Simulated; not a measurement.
# PbFSr3, a composed functional: a self-consistent calculation at fixed positions

Program: an electronic-structure code (development build), plane waves with its own PAW datasets. The cell is a known structure type with other elements put in, at an estimated volume. It was generated, and needn't be a real material.

## Input

Lengths are in Å, energies in eV and positions fractional. Keys for the starting density, mixing and convergence are left out.

```yaml
crystal:
  lattice:
    - [5.164509, 0.0, 0.0]
    - [0.0, 5.164509, 0.0]
    - [0.0, 0.0, 5.164509]
  atoms:
    - { symbol: Pb, position: [0.0, 0.0, 0.0] }
    - { symbol: F, position: [0.5, 0.5, 0.5] }
    - { symbol: Sr, position: [0.0, 0.5, 0.5] }
    - { symbol: Sr, position: [0.5, 0.0, 0.5] }
    - { symbol: Sr, position: [0.5, 0.5, 0.0] }
kpoints:
  mp_grid: { grid: [2, 2, 2], shift: [0, 0, 0] }
magnetization:
  spin_polarized: false
scf:
  occupations: { method: fermi_dirac, width: 0.0194 }
hamiltonian:
  pseudopotentials: { kind: paw }
  xc:
    exchange: pbe
    correlation: pbe
    exx: { coeff: 0.444, omega: 0.224 }
basis:
  ecutwfc: 420
```

## Result

The hybrid ran on the mesh above. Its free energy and density were then corrected to a 4×4×4 mesh, by adding the change that a PBE run showed between the two meshes.

- Free energy: -23371.0359 eV per cell, -4674.2072 eV per atom (its zero depends on the PAW datasets)
- Valence electrons: 51
- k-points at the start of the run: 4
- Spin: not polarised

Electrons near each atom are the smooth valence density's integral over a sphere (radii in Å: Pb 1.40, F 0.96, Sr 1.40). The spheres may overlap, only waves up to 11 Å⁻¹ are summed, and the values aren't ionic charges.

| Atom | Electrons |
|---|---|
| Pb 1 | 12.14 |
| F 2 | 6.78 |
| Sr 3 | 8.06 |
| Sr 4 | 8.06 |
| Sr 5 | 8.06 |

Long-wave Fourier components of the smooth valence density, as its integral over the cell times exp(-iG·r), in electrons:

| h k l | d, Å | Re | Im |
|---|---|---|---|
| 0 0 1 | 5.165 | -2.22 | 0.00 |
| 0 1 0 | 5.165 | -2.22 | 0.00 |
| 1 0 0 | 5.165 | -2.22 | 0.00 |
| 0 1 1 | 3.652 | 9.32 | 0.00 |
| 0 1 -1 | 3.652 | 9.32 | 0.00 |
| 1 0 1 | 3.652 | 9.32 | 0.00 |
| 1 0 -1 | 3.652 | 9.32 | 0.00 |
| 1 1 0 | 3.652 | 9.32 | 0.00 |
| 1 -1 0 | 3.652 | 9.32 | 0.00 |
| 1 1 1 | 2.982 | 15.6 | 0.00 |
| 1 1 -1 | 2.982 | 15.6 | 0.00 |
| 1 -1 1 | 2.982 | 15.6 | 0.00 |
| 1 -1 -1 | 2.982 | 15.6 | 0.00 |
| 0 0 2 | 2.582 | 22.6 | 0.00 |

This state isn't known to be the ground state.
